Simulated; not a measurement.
# Nb2Br8, PBE: a self-consistent calculation at fixed positions

Program: an electronic-structure code (development build), plane waves with its own PAW datasets. The cell is strained, with displaced atoms. It was generated, and needn't be a real material.

## Input

Lengths are in Å, energies in eV and positions fractional. Keys for the starting density, mixing and convergence are left out.

```yaml
crystal:
  lattice:
    - [0.041973, 7.22264, 0.006624]
    - [4.123386, -3.582897, 4.675252]
    - [4.505138, 3.633226, -4.654744]
  atoms:
    - { symbol: Nb, position: [0.201186, 0.984889, 0.032901] }
    - { symbol: Nb, position: [0.782801, 0.992019, 0.984875] }
    - { symbol: Br, position: [0.208391, 0.254008, 0.780041] }
    - { symbol: Br, position: [0.81435, 0.784907, 0.195991] }
    - { symbol: Br, position: [0.27959, 0.739205, 0.683861] }
    - { symbol: Br, position: [0.230524, 0.279816, 0.323309] }
    - { symbol: Br, position: [0.760312, 0.265468, 0.274985] }
    - { symbol: Br, position: [0.766962, 0.734359, 0.688393] }
    - { symbol: Br, position: [0.6871, 0.196755, 0.827719] }
    - { symbol: Br, position: [0.290764, 0.75372, 0.198864] }
kpoints:
  mp_grid: { grid: [3, 3, 3], shift: [0.5, 0.0, 0.0] }
magnetization:
  spin_polarized: false
scf:
  occupations: { method: fermi_dirac, width: 0.0547 }
  lower_state_search: "off"
hamiltonian:
  pseudopotentials: { kind: paw }
  xc: pbe
basis:
  ecutwfc: 420
```

## Result

- Free energy: -31377.4822 eV per cell, -3137.7482 eV per atom (its zero depends on the PAW datasets)
- Energy extrapolated to zero smearing: -31377.4807 eV per cell
- Valence electrons: 82
- k-points at the start of the run: 14
- Spin: not polarised

Electrons near each atom are the smooth valence density's integral over a sphere (radii in Å: Nb 1.40, Br 1.40). The spheres may overlap, only waves up to 11 Å⁻¹ are summed, and the values aren't ionic charges.

| Atom | Electrons |
|---|---|
| Nb 1 | 11.23 |
| Nb 2 | 11.27 |
| Br 3 | 6.04 |
| Br 4 | 6.32 |
| Br 5 | 6.03 |
| Br 6 | 6.05 |
| Br 7 | 6.11 |
| Br 8 | 6.11 |
| Br 9 | 6.11 |
| Br 10 | 6.03 |

Long-wave Fourier components of the smooth valence density, as its integral over the cell times exp(-iG·r), in electrons:

| h k l | d, Å | Re | Im |
|---|---|---|---|
| 0 0 1 | 6.445 | 21.1 | -1.48 |
| 0 1 0 | 6.230 | 22.1 | 1.73 |
| 1 0 0 | 5.718 | 5.96 | -0.23 |
| 1 -1 1 | 5.708 | -0.95 | 0.45 |
| 1 0 1 | 5.569 | 2.38 | 0.56 |
| 1 -1 0 | 5.505 | 4.24 | 3.09 |
| 0 1 -1 | 4.669 | 20.5 | 0.78 |
| 0 1 1 | 4.312 | 19.2 | 0.13 |
| 1 -1 2 | 3.615 | -1.82 | -1.60 |
| 2 -1 1 | 3.611 | -15.2 | 0.67 |
| 1 0 -1 | 3.602 | 5.37 | 4.51 |
| 1 1 0 | 3.542 | 4.10 | 2.52 |
| 1 -2 1 | 3.521 | 0.24 | -3.80 |
| 1 0 2 | 3.491 | -1.30 | -0.28 |

This state isn't known to be the ground state.
